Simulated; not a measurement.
# Cr2F11Ba2Rb, PBE: a self-consistent calculation at fixed positions

Program: an electronic-structure code (development build), plane waves with its own PAW datasets. The cell is a known structure type with other elements put in, then strained and with its atoms displaced. It was generated, and needn't be a real material.

## Input

Lengths are in Å, energies in eV and positions fractional. Keys for the starting density, mixing and convergence are left out.

```yaml
crystal:
  lattice:
    - [-0.151532, 5.851523, 0.100235]
    - [5.930208, -0.151532, 0.001953]
    - [2.886903, 2.725033, -7.218797]
  atoms:
    - { symbol: Cr, position: [0.627857, 0.627315, 0.750478] }
    - { symbol: Cr, position: [0.376244, 0.382718, 0.249618] }
    - { symbol: F, position: [0.579566, 0.583017, 0.272975] }
    - { symbol: F, position: [0.585857, 0.144948, 0.269172] }
    - { symbol: F, position: [0.150222, 0.148407, 0.268453] }
    - { symbol: F, position: [0.144804, 0.580766, 0.27082] }
    - { symbol: F, position: [0.406502, 0.858529, 0.731388] }
    - { symbol: F, position: [0.420316, 0.411388, 0.732854] }
    - { symbol: F, position: [0.855221, 0.412983, 0.730608] }
    - { symbol: F, position: [0.859915, 0.856132, 0.729039] }
    - { symbol: F, position: [0.253201, 0.253353, 0.499732] }
    - { symbol: F, position: [0.751091, 0.760362, 0.495803] }
    - { symbol: F, position: [0.503611, 0.499212, 0.001915] }
    - { symbol: Ba, position: [0.746543, 0.249472, 0.507329] }
    - { symbol: Ba, position: [0.255584, 0.751042, 0.50211] }
    - { symbol: Rb, position: [0.000123, 0.003319, 0.000251] }
kpoints:
  mp_grid: { grid: [4, 4, 3], shift: [0.5, 0.0, 0.0] }
magnetization:
  spin_polarized: false
scf:
  occupations: { method: fermi_dirac }
  lower_state_search: "off"
hamiltonian:
  pseudopotentials: { kind: paw }
  xc: pbe
basis:
  ecutwfc: 420
```

## Result

- Free energy: -30829.8106 eV per cell, -1926.8632 eV per atom (its zero depends on the PAW datasets)
- Energy extrapolated to zero smearing: -30829.5605 eV per cell
- Valence electrons: 134
- k-points at the start of the run: 24
- Spin: not polarised

Electrons near each atom are the smooth valence density's integral over a sphere (radii in Å: Cr 1.40, F 0.96, Ba 1.40, Rb 1.40). The spheres may overlap, only waves up to 11 Å⁻¹ are summed, and the values aren't ionic charges.

| Atom | Electrons |
|---|---|
| Cr 1 | 15.28 |
| Cr 2 | 15.70 |
| F 3 | 6.80 |
| F 4 | 6.74 |
| F 5 | 6.77 |
| F 6 | 6.76 |
| F 7 | 6.74 |
| F 8 | 6.78 |
| F 9 | 6.75 |
| F 10 | 6.78 |
| F 11 | 6.76 |
| F 12 | 6.75 |
| F 13 | 6.80 |
| Ba 14 | 7.38 |
| Ba 15 | 7.38 |
| Rb 16 | 7.43 |

Long-wave Fourier components of the smooth valence density, as its integral over the cell times exp(-iG·r), in electrons:

| h k l | d, Å | Re | Im |
|---|---|---|---|
| 0 0 1 | 7.267 | -21.8 | 0.23 |
| 0 1 0 | 5.490 | -23.1 | -0.28 |
| 1 0 0 | 5.487 | -23.6 | -0.16 |
| 0 1 1 | 5.482 | -22.9 | 0.72 |
| 1 0 1 | 5.358 | -22.9 | 0.78 |
| 1 -1 0 | 4.271 | 37.1 | 0.16 |
| 1 1 1 | 4.057 | 37.2 | -0.63 |
| 1 0 -1 | 3.794 | 22.1 | -0.61 |
| 0 1 -1 | 3.754 | 20.7 | -1.17 |
| 0 1 2 | 3.747 | 21.1 | -0.47 |
| 1 -1 -1 | 3.721 | 7.08 | 0.32 |
| 1 0 2 | 3.668 | 20.9 | 0.03 |
| 1 -1 1 | 3.645 | 9.82 | -1.14 |
| 0 0 2 | 3.633 | -34.7 | 0.02 |

This state isn't known to be the ground state.
